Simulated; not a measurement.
# Sm2Cu2O2P2, LDA +U: a self-consistent calculation at fixed positions

Program: an electronic-structure code (development build), plane waves with its own PAW datasets. The cell is a known structure type with other elements put in, at an estimated volume. It was generated, and needn't be a real material.

## Input

Lengths are in Å, energies in eV and positions fractional. Keys for the starting density, mixing and convergence are left out.

```yaml
crystal:
  lattice:
    - [4.099566, 0.0, 0.0]
    - [0.0, 4.099566, 0.0]
    - [0.0, 0.0, 8.207035]
  atoms:
    - { symbol: Sm, position: [0.25, 0.25, 0.1531], spin: 5.0 }
    - { symbol: Sm, position: [0.75, 0.75, 0.8469], spin: 5.0 }
    - { symbol: Cu, position: [0.75, 0.25, 0.5], spin: 1.0 }
    - { symbol: Cu, position: [0.25, 0.75, 0.5], spin: 1.0 }
    - { symbol: O, position: [0.75, 0.25, 0.0], spin: 0.0 }
    - { symbol: O, position: [0.25, 0.75, 0.0], spin: 0.0 }
    - { symbol: P, position: [0.25, 0.25, 0.626], spin: 0.0 }
    - { symbol: P, position: [0.75, 0.75, 0.374], spin: 0.0 }
kpoints:
  mp_grid: { grid: [5, 5, 3], shift: [0.5, 0.5, 0.0] }
magnetization:
  spin_polarized: true
scf:
  occupations: { method: fermi_dirac }
hamiltonian:
  pseudopotentials: { kind: paw }
  xc: lda
  hubbard:
    projectors: all-electron-ortho-atomic
    sites:
      - { species: Cu, l: d, u_eff: 5.94 }
      - { species: Sm, l: f, u_eff: 3.2 }
      - { species: O, l: p, u_eff: 0.0 }
    v: [{ species: [Cu, O], l: [d, p], v: 1.34, r_cut: 4.924 }]
basis:
  ecutwfc: 420
```

## Result

- Free energy: -31774.4311 eV per cell, -3971.8039 eV per atom (its zero depends on the PAW datasets)
- Energy extrapolated to zero smearing: -31774.3357 eV per cell
- Valence electrons: 92
- k-points at the start of the run: 38 (the crystal's symmetry wasn't imposed)
- Spin: collinear
- Total spin moment of the cell: about 10.3 μB

Electrons near each atom are the smooth valence density's integral over a sphere (radii in Å: Sm 1.40, Cu 1.40, O 0.95, P 1.39). The spheres may overlap, only waves up to 11 Å⁻¹ are summed, and the values aren't ionic charges. The spin moments are the program's own, from other spheres that don't overlap.

| Atom | Electrons | Spin moment, μB |
|---|---|---|
| Sm 1 | 13.63 | 5.12 |
| Sm 2 | 13.63 | 5.12 |
| Cu 3 | 18.97 | -0.01 |
| Cu 4 | 18.97 | -0.01 |
| O 5 | 5.61 | -0.09 |
| O 6 | 5.61 | -0.08 |
| P 7 | 4.53 | -0.03 |
| P 8 | 4.53 | -0.03 |

Long-wave Fourier components of the smooth valence density, as its integral over the cell times exp(-iG·r), in electrons:

| h k l | d, Å | Re | Im |
|---|---|---|---|
| 0 0 1 | 8.207 | -14.4 | 0.00 |
| 0 0 2 | 4.104 | 35.5 | 0.00 |
| 0 1 1 | 3.667 | -13.2 | 0.00 |
| 0 1 -1 | 3.667 | 13.2 | 0.00 |
| 1 0 1 | 3.667 | -13.2 | 0.00 |
| 1 0 -1 | 3.667 | 13.2 | 0.00 |
| 0 1 2 | 2.900 | -19.0 | 0.01 |
| 0 1 -2 | 2.900 | 19.0 | 0.00 |
| 1 0 2 | 2.900 | -19.0 | 0.00 |
| 1 0 -2 | 2.900 | 19.0 | -0.01 |
| 1 1 0 | 2.899 | 17.6 | 0.01 |
| 1 -1 0 | 2.899 | -17.6 | 0.00 |
| 0 0 3 | 2.736 | -32.7 | 0.00 |
| 1 1 1 | 2.733 | -26.5 | 0.01 |

This state isn't known to be the ground state. An open f shell has many self-consistent states, and a run often ends in a higher one.
